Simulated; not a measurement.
# CoCr, PBE with spin-orbit coupling: a self-consistent calculation at fixed positions

Program: an electronic-structure code (development build), plane waves with its own PAW datasets. The cell is a known structure type with other elements put in, at an estimated volume. It was generated, and needn't be a real material.

## Input

Lengths are in Å, energies in eV and positions fractional. Keys for the starting density, mixing and convergence are left out.

```yaml
crystal:
  lattice:
    - [2.84107324, 0.0, 0.0]
    - [0.0, 2.84107324, 0.0]
    - [0.0, 0.0, 2.84107324]
  atoms:
    - { symbol: Co, position: [0.0, 0.0, 0.0], spin: 2.78, spin_axis: [0.0, 0.0, 1.0] }
    - { symbol: Cr, position: [0.5, 0.5, 0.5], spin: 2.78, spin_axis: [1.0, 0.0, 0.0] }
kpoints:
  mp_grid: { grid: [6, 6, 6], shift: [0.0, 0.0, 0.0] }
magnetization:
  noncollinear: true
  spin_orbit: true
scf:
  occupations: { method: methfessel_paxton, width: 0.1302 }
hamiltonian:
  pseudopotentials: { kind: paw_fr }
  xc: pbe
basis:
  ecutwfc: 420
```

## Result

The moments were held by a constraint that the input above leaves out: spin_locking {"lock_directions": true}.

- Free energy: -8503.7587 eV per cell, -4251.8794 eV per atom (its zero depends on the PAW datasets)
- Energy extrapolated to zero smearing: -8503.7597 eV per cell
- Valence electrons: 31
- k-points at the start of the run: 80
- Spin: spinor wavefunctions
- Total spin moment of the cell: about (1.8, 0.0, 1.4) μB

Electrons near each atom are the smooth valence density's integral over a sphere (radii in Å: Co 1.39, Cr 1.40). The spheres may overlap, only waves up to 11 Å⁻¹ are summed, and the values aren't ionic charges. The spin moments are the program's own, under a smooth weight round each atom that overlaps its neighbours', so an atom can show some of a neighbour's spin and they needn't add up to the total.

| Atom | Electrons | Spin moment (x, y, z), μB |
|---|---|---|
| Co 1 | 17.00 | 0.10, 0.00, 1.33 |
| Cr 2 | 13.79 | 1.61, 0.00, 0.03 |

Long-wave Fourier components of the smooth valence density, as the integral over the cell of the density times exp(-iG·r), in electrons:

| h k l | d, Å | Re | Im |
|---|---|---|---|
| 0 0 1 | 2.841 | 3.19 | 0.00 |
| 0 1 0 | 2.841 | 3.19 | 0.00 |
| 1 0 0 | 2.841 | 3.19 | 0.00 |
| 0 1 1 | 2.009 | 16.1 | 0.00 |
| 0 1 -1 | 2.009 | 16.1 | 0.00 |
| 1 0 1 | 2.009 | 16.1 | 0.00 |
| 1 0 -1 | 2.009 | 16.1 | 0.00 |
| 1 1 0 | 2.009 | 16.1 | 0.00 |
| 1 -1 0 | 2.009 | 16.1 | 0.00 |
| 1 1 1 | 1.640 | 2.70 | 0.00 |
| 1 1 -1 | 1.640 | 2.70 | 0.00 |
| 1 -1 1 | 1.640 | 2.70 | 0.00 |
| 1 -1 -1 | 1.640 | 2.70 | 0.00 |
| 0 0 2 | 1.421 | 10.6 | 0.00 |
